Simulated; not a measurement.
# Ir2CB2Ce, r2SCAN +U: a self-consistent calculation at fixed positions

Program: an electronic-structure code (development build), plane waves with its own PAW datasets. The cell is strained, with displaced atoms. It was generated, and needn't be a real material.

## Input

Lengths are in Å, energies in eV and positions fractional. Keys for the starting density, mixing and convergence are left out.

```yaml
crystal:
  lattice:
    - [-0.003842, 3.857996, -0.00195]
    - [3.869121, -0.003842, -0.010029]
    - [1.946133, 1.9297, -5.218742]
  atoms:
    - { symbol: Ir, position: [0.744917, 0.245293, 0.484963] }
    - { symbol: Ir, position: [0.250732, 0.752141, 0.486645] }
    - { symbol: C, position: [0.993445, 0.995376, 0.007201] }
    - { symbol: B, position: [0.159608, 0.146481, 0.705418] }
    - { symbol: B, position: [0.846511, 0.83124, 0.301467] }
    - { symbol: Ce, position: [0.490165, 0.495555, 0.009654] }
kpoints:
  mp_grid: { grid: [5, 5, 4], shift: [0.0, 0.5, 0.0] }
magnetization:
  spin_polarized: false
scf:
  occupations: { method: fermi_dirac }
hamiltonian:
  pseudopotentials: { kind: paw }
  xc: r2scan
  hubbard:
    projectors: all-electron-ortho-atomic
    sites: [{ species: Ce, l: f, u_eff: 5.1 }]
basis:
  ecutwfc: 500
```

## Result

- Free energy: -31053.8590 eV per cell, -5175.6432 eV per atom (its zero depends on the PAW datasets)
- Energy extrapolated to zero smearing: -31053.8111 eV per cell
- Valence electrons: 56
- k-points at the start of the run: 51
- Spin: not polarised

Electrons near each atom are the smooth valence density's integral over a sphere (radii in Å: Ir 1.40, C 1.06, B 1.15, Ce 1.40). The spheres may overlap, only waves up to 11 Å⁻¹ are summed, and the values aren't ionic charges.

| Atom | Electrons |
|---|---|
| Ir 1 | 16.42 |
| Ir 2 | 16.41 |
| C 3 | 4.08 |
| B 4 | 3.28 |
| B 5 | 3.61 |
| Ce 6 | 9.22 |

Eigenvalues of the Hubbard occupation matrices (for one spin):

- Ce 6 4f: 0.01 0.01 0.01 0.01 0.02 0.04 0.31

Long-wave Fourier components of the smooth valence density, as its integral over the cell times exp(-iG·r), in electrons:

| h k l | d, Å | Re | Im |
|---|---|---|---|
| 0 0 1 | 5.213 | -17.8 | -3.17 |
| 0 1 1 | 3.634 | -1.46 | 0.19 |
| 0 1 0 | 3.621 | -0.64 | 0.07 |
| 1 0 1 | 3.619 | -0.30 | -0.06 |
| 1 0 0 | 3.617 | -1.55 | -0.28 |
| 1 -1 0 | 2.735 | -9.88 | -0.18 |
| 1 1 1 | 2.729 | -9.73 | -1.79 |
| 0 0 2 | 2.606 | 20.3 | 2.53 |
| 0 1 2 | 2.592 | -2.65 | 0.22 |
| 1 0 2 | 2.583 | -3.63 | 0.11 |
| 1 0 -1 | 2.581 | -2.97 | -0.25 |
| 0 1 -1 | 2.579 | -3.47 | -0.30 |
| 1 -1 -1 | 2.425 | 19.6 | -0.84 |
| 1 1 2 | 2.422 | 19.4 | 2.93 |

This state isn't known to be the ground state.
